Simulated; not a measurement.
# HgGeS4Li2, PBE: a self-consistent calculation at fixed positions

Program: an electronic-structure code (development build), plane waves with its own PAW datasets. The cell is a known structure type with other elements put in, at an estimated volume. It was generated, and needn't be a real material.

## Input

Lengths are in Å, energies in eV and positions fractional. Keys for the starting density, mixing and convergence are left out.

```yaml
crystal:
  lattice:
    - [-3.193816, 3.193816, 3.799977]
    - [3.193816, -3.193816, 3.799977]
    - [3.193816, 3.193816, -3.799977]
  atoms:
    - { symbol: Hg, position: [0.0, 0.0, 0.0] }
    - { symbol: Ge, position: [0.5, 0.5, 0.0] }
    - { symbol: S, position: [0.4654, 0.4654, 0.606] }
    - { symbol: S, position: [0.5346, 0.1406, 0.0] }
    - { symbol: S, position: [0.8594, 0.8594, 0.394] }
    - { symbol: S, position: [0.1406, 0.5346, 0.0] }
    - { symbol: Li, position: [0.75, 0.25, 0.5] }
    - { symbol: Li, position: [0.25, 0.75, 0.5] }
kpoints:
  mp_grid: { grid: [4, 4, 4], shift: [0.5, 0.5, 0.5] }
magnetization:
  spin_polarized: false
scf:
  occupations: { method: fermi_dirac }
  lower_state_search: "off"
hamiltonian:
  pseudopotentials: { kind: paw }
  xc: pbe
basis:
  ecutwfc: 420
```

## Result

- Free energy: -22130.5621 eV per cell, -2766.3203 eV per atom (its zero depends on the PAW datasets)
- Energy extrapolated to zero smearing: -22130.5428 eV per cell
- Valence electrons: 64
- k-points at the start of the run: 11
- Spin: not polarised

Electrons near each atom are the smooth valence density's integral over a sphere (radii in Å: Hg 1.40, Ge 1.40, S 1.32, Li 1.40). The spheres may overlap, only waves up to 11 Å⁻¹ are summed, and the values aren't ionic charges.

| Atom | Electrons |
|---|---|
| Hg 1 | 18.30 |
| Ge 2 | 13.64 |
| S 3 | 5.39 |
| S 4 | 5.39 |
| S 5 | 5.39 |
| S 6 | 5.39 |
| Li 7 | 2.96 |
| Li 8 | 2.96 |

Long-wave Fourier components of the smooth valence density, as its integral over the cell times exp(-iG·r), in electrons:

| h k l | d, Å | Re | Im |
|---|---|---|---|
| 1 0 -1 | 4.890 | 1.63 | 0.00 |
| 0 1 0 | 4.890 | 1.63 | 0.00 |
| 0 1 -1 | 4.890 | 1.63 | 0.00 |
| 1 0 0 | 4.890 | 1.63 | 0.00 |
| 1 -1 0 | 4.517 | 24.6 | 0.00 |
| 0 0 1 | 4.517 | 24.6 | 0.00 |
| 1 1 -1 | 3.800 | 14.6 | 0.00 |
| 1 -1 1 | 3.194 | 17.6 | 0.00 |
| 1 -1 -1 | 3.194 | 17.6 | 0.00 |
| 0 2 -1 | 2.908 | 24.8 | -8.02 |
| 1 1 0 | 2.908 | 24.8 | 8.02 |
| 1 1 -2 | 2.908 | 24.8 | 8.02 |
| 2 0 -1 | 2.908 | 24.8 | -8.02 |
| 0 1 1 | 2.674 | 3.44 | -4.32 |

This state isn't known to be the ground state.
